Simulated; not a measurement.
# SbTm, LDA: a self-consistent calculation at fixed positions

Program: an electronic-structure code (development build), plane waves with its own PAW datasets. The system is an isolated atom, molecule or cluster in a periodic box.

## Input

Lengths are in Å, energies in eV and positions fractional. Keys for the starting density, mixing and convergence are left out.

```yaml
crystal:
  lattice:
    - [15.004367, 0.0, 0.0]
    - [0.0, 8.855873, 0.0]
    - [0.0, 0.0, 13.247148]
  atoms:
    - { symbol: Sb, position: [0.457102, 0.200368, 0.301886] }
    - { symbol: Tm, position: [0.23396, 0.133554, 0.432616] }
kpoints:
  mp_grid: { grid: [1, 1, 1], shift: [0.0, 0.0, 0.0] }
magnetization:
  spin_polarized: false
scf:
  occupations: { method: fermi_dirac, width: 0.1028 }
  lower_state_search: "off"
hamiltonian:
  pseudopotentials: { kind: paw }
  xc: lda
basis:
  ecutwfc: 420
```

## Result

- Free energy: -19012.6054 eV per cell, -9506.3027 eV per atom (its zero depends on the PAW datasets)
- Energy extrapolated to zero smearing: -19012.2328 eV per cell
- Valence electrons: 38
- k-points at the start of the run: 1
- Spin: not polarised

Electrons near each atom are the smooth valence density's integral over a sphere (radii in Å: Sb 1.40, Tm 1.40). The spheres may overlap, only waves up to 11 Å⁻¹ are summed, and the values aren't ionic charges.

| Atom | Electrons |
|---|---|
| Sb 1 | 12.87 |
| Tm 2 | 20.76 |

Long-wave Fourier components of the smooth valence density, as its integral over the cell times exp(-iG·r), in electrons:

| h k l | d, Å | Re | Im |
|---|---|---|---|
| 1 0 0 | 15.004 | -12.1 | -26.1 |
| 0 0 1 | 13.247 | -24.9 | -23.1 |
| 1 0 1 | 9.931 | -10.1 | 33.1 |
| 1 0 -1 | 9.931 | 15.0 | 8.68 |
| 0 1 0 | 8.856 | 18.7 | -29.4 |
| 1 1 0 | 7.627 | -21.8 | -4.11 |
| 1 -1 0 | 7.627 | 16.5 | -26.1 |
| 2 0 0 | 7.502 | -8.87 | 2.95 |
| 0 1 1 | 7.362 | -32.8 | 8.67 |
| 0 1 -1 | 7.362 | 4.57 | 28.1 |
| 0 0 2 | 6.624 | 3.15 | 23.5 |
| 1 1 1 | 6.609 | 19.2 | 23.0 |
| 1 1 -1 | 6.609 | 10.8 | -2.36 |
| 1 -1 1 | 6.609 | -32.5 | 9.01 |

This state isn't known to be the ground state.
